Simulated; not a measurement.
# Pd4C6, a composed functional: a self-consistent calculation at fixed positions

Program: an electronic-structure code (development build), plane waves with its own PAW datasets. The cell is a known structure type with other elements put in, at an estimated volume. It was generated, and needn't be a real material.

## Input

Lengths are in Å, energies in eV and positions fractional. Keys for the starting density, mixing and convergence are left out.

```yaml
crystal:
  lattice:
    - [4.85958924, 0.0, 0.0]
    - [2.42979412, -5.98393357, 0.0]
    - [1.22220797, 0.0, -3.6762292]
  atoms:
    - { symbol: Pd, position: [0.1086, 0.7828, 0.0] }
    - { symbol: Pd, position: [0.8914, 0.2172, 0.0] }
    - { symbol: Pd, position: [0.5, 0.5, 0.5] }
    - { symbol: Pd, position: [0.0, 0.5, 0.5] }
    - { symbol: C, position: [0.6848, 0.0, 0.526] }
    - { symbol: C, position: [0.3152, 0.0, 0.474] }
    - { symbol: C, position: [0.5526, 0.2422, 0.8188] }
    - { symbol: C, position: [0.2052, 0.2422, 0.1812] }
    - { symbol: C, position: [0.4474, 0.7578, 0.1812] }
    - { symbol: C, position: [0.7948, 0.7578, 0.8188] }
kpoints:
  mp_grid: { grid: [4, 3, 5], shift: [0.5, 0.0, 0.0] }
magnetization:
  spin_polarized: false
scf:
  occupations: { method: gaussian, width: 0.2057 }
  lower_state_search: "off"
hamiltonian:
  pseudopotentials: { kind: paw }
  xc: { exchange: { slater: 0.13, rpbe: 0.87 }, correlation: pbesol }
basis:
  ecutwfc: 420
```

## Result

- Free energy: -29350.2860 eV per cell, -2935.0286 eV per atom (its zero depends on the PAW datasets)
- Energy extrapolated to zero smearing: -29350.2484 eV per cell
- Valence electrons: 96
- k-points at the start of the run: 30
- Spin: not polarised

Electrons near each atom are the smooth valence density's integral over a sphere (radii in Å: Pd 1.40, C 1.06). The spheres may overlap, only waves up to 11 Å⁻¹ are summed, and the values aren't ionic charges.

| Atom | Electrons |
|---|---|
| Pd 1 | 17.81 |
| Pd 2 | 17.81 |
| Pd 3 | 18.02 |
| Pd 4 | 18.02 |
| C 5 | 3.48 |
| C 6 | 3.48 |
| C 7 | 3.84 |
| C 8 | 3.84 |
| C 9 | 3.84 |
| C 10 | 3.84 |

Long-wave Fourier components of the smooth valence density, as its integral over the cell times exp(-iG·r), in electrons:

| h k l | d, Å | Re | Im |
|---|---|---|---|
| 0 1 0 | 5.984 | -17.8 | 0.00 |
| 1 0 0 | 4.303 | 15.8 | 0.00 |
| 1 1 0 | 4.303 | 15.8 | 0.00 |
| 0 0 1 | 3.676 | -0.76 | 0.00 |
| 1 0 1 | 3.319 | 13.3 | 0.00 |
| 1 1 1 | 3.319 | 13.3 | 0.00 |
| 0 1 1 | 3.132 | 24.5 | 0.00 |
| 0 1 -1 | 3.132 | 24.5 | 0.00 |
| 1 2 0 | 3.017 | -9.70 | 0.00 |
| 1 -1 0 | 3.017 | -9.69 | 0.00 |
| 0 2 0 | 2.992 | -2.54 | 0.00 |
| 1 2 1 | 2.611 | -3.50 | 0.00 |
| 1 -1 1 | 2.611 | -3.50 | 0.00 |
| 1 0 -1 | 2.460 | 19.8 | 0.00 |

This state isn't known to be the ground state.
